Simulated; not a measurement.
# BPrPd3, PBE with spin-orbit coupling: a self-consistent calculation at fixed positions

Program: an electronic-structure code (development build), plane waves with its own PAW datasets. The cell is strained, with displaced atoms. It was generated, and needn't be a real material.

## Input

Lengths are in Å, energies in eV and positions fractional. Keys for the starting density, mixing and convergence are left out.

```yaml
crystal:
  lattice:
    - [4.169329, -0.048164, -0.014492]
    - [-0.048164, 4.255249, 0.041716]
    - [-0.014492, 0.041716, 4.218993]
  atoms:
    - { symbol: B, position: [0.498798, 0.479793, 0.48731] }
    - { symbol: Pr, position: [0.017244, 0.00802, 0.991967], spin: 2, spin_axis: [0.99993, -0.01155, -0.00348] }
    - { symbol: Pd, position: [0.99257, 0.520829, 0.50965], spin: 1, spin_axis: [0.99993, -0.01155, -0.00348] }
    - { symbol: Pd, position: [0.492386, 0.985046, 0.456987], spin: 1, spin_axis: [0.99993, -0.01155, -0.00348] }
    - { symbol: Pd, position: [0.514223, 0.46338, 0.022827], spin: 1, spin_axis: [0.99993, -0.01155, -0.00348] }
kpoints:
  mp_grid: { grid: [4, 4, 4], shift: [0.5, 0.5, 0.0] }
magnetization:
  noncollinear: true
  spin_orbit: true
scf:
  occupations: { method: fermi_dirac }
hamiltonian:
  pseudopotentials: { kind: paw_fr }
  xc: pbe
basis:
  ecutwfc: 420
```

## Result

- Free energy: -28023.6895 eV per cell, -5604.7379 eV per atom (its zero depends on the PAW datasets)
- Energy extrapolated to zero smearing: -28023.5700 eV per cell
- Valence electrons: 70
- k-points at the start of the run: 64
- Spin: spinor wavefunctions
- Total spin moment of the cell: about (0.9, 1.2, -1.2) μB

Electrons near each atom are the smooth valence density's integral over a sphere (radii in Å: B 1.15, Pr 1.40, Pd 1.40). The spheres may overlap, only waves up to 11 Å⁻¹ are summed, and the values aren't ionic charges. The spin moments are the program's own, under a smooth weight round each atom that overlaps its neighbours', so an atom can show some of a neighbour's spin and they needn't add up to the total.

| Atom | Electrons | Spin moment (x, y, z), μB |
|---|---|---|
| B 1 | 3.35 | -0.01, -0.01, 0.01 |
| Pr 2 | 10.60 | 0.80, 1.08, -1.15 |
| Pd 3 | 17.63 | -0.01, -0.01, 0.01 |
| Pd 4 | 17.63 | -0.01, -0.01, 0.01 |
| Pd 5 | 17.68 | -0.01, -0.01, 0.01 |

Long-wave Fourier components of the smooth valence density, as its integral over the cell times exp(-iG·r), in electrons:

| h k l | d, Å | Re | Im |
|---|---|---|---|
| 0 1 0 | 4.254 | -7.66 | -0.74 |
| 0 0 1 | 4.218 | -7.71 | -4.75 |
| 1 0 0 | 4.168 | -8.07 | 0.35 |
| 0 1 1 | 3.025 | -4.09 | -7.16 |
| 1 -1 0 | 3.012 | -5.08 | -5.71 |
| 1 0 -1 | 2.975 | -4.94 | -5.43 |
| 0 1 -1 | 2.966 | -3.74 | -3.51 |
| 1 0 1 | 2.955 | -4.97 | 6.24 |
| 1 1 0 | 2.944 | -4.73 | 0.27 |
| 1 -1 -1 | 2.473 | 31.3 | -2.66 |
| 1 -1 1 | 2.430 | 30.3 | -1.03 |
| 1 1 1 | 2.424 | 30.6 | 1.78 |
| 1 1 -1 | 2.404 | 30.6 | 0.39 |
| 0 2 0 | 2.127 | 26.4 | 2.86 |

This state isn't known to be the ground state. An open f shell has many self-consistent states, and a run often ends in a higher one.
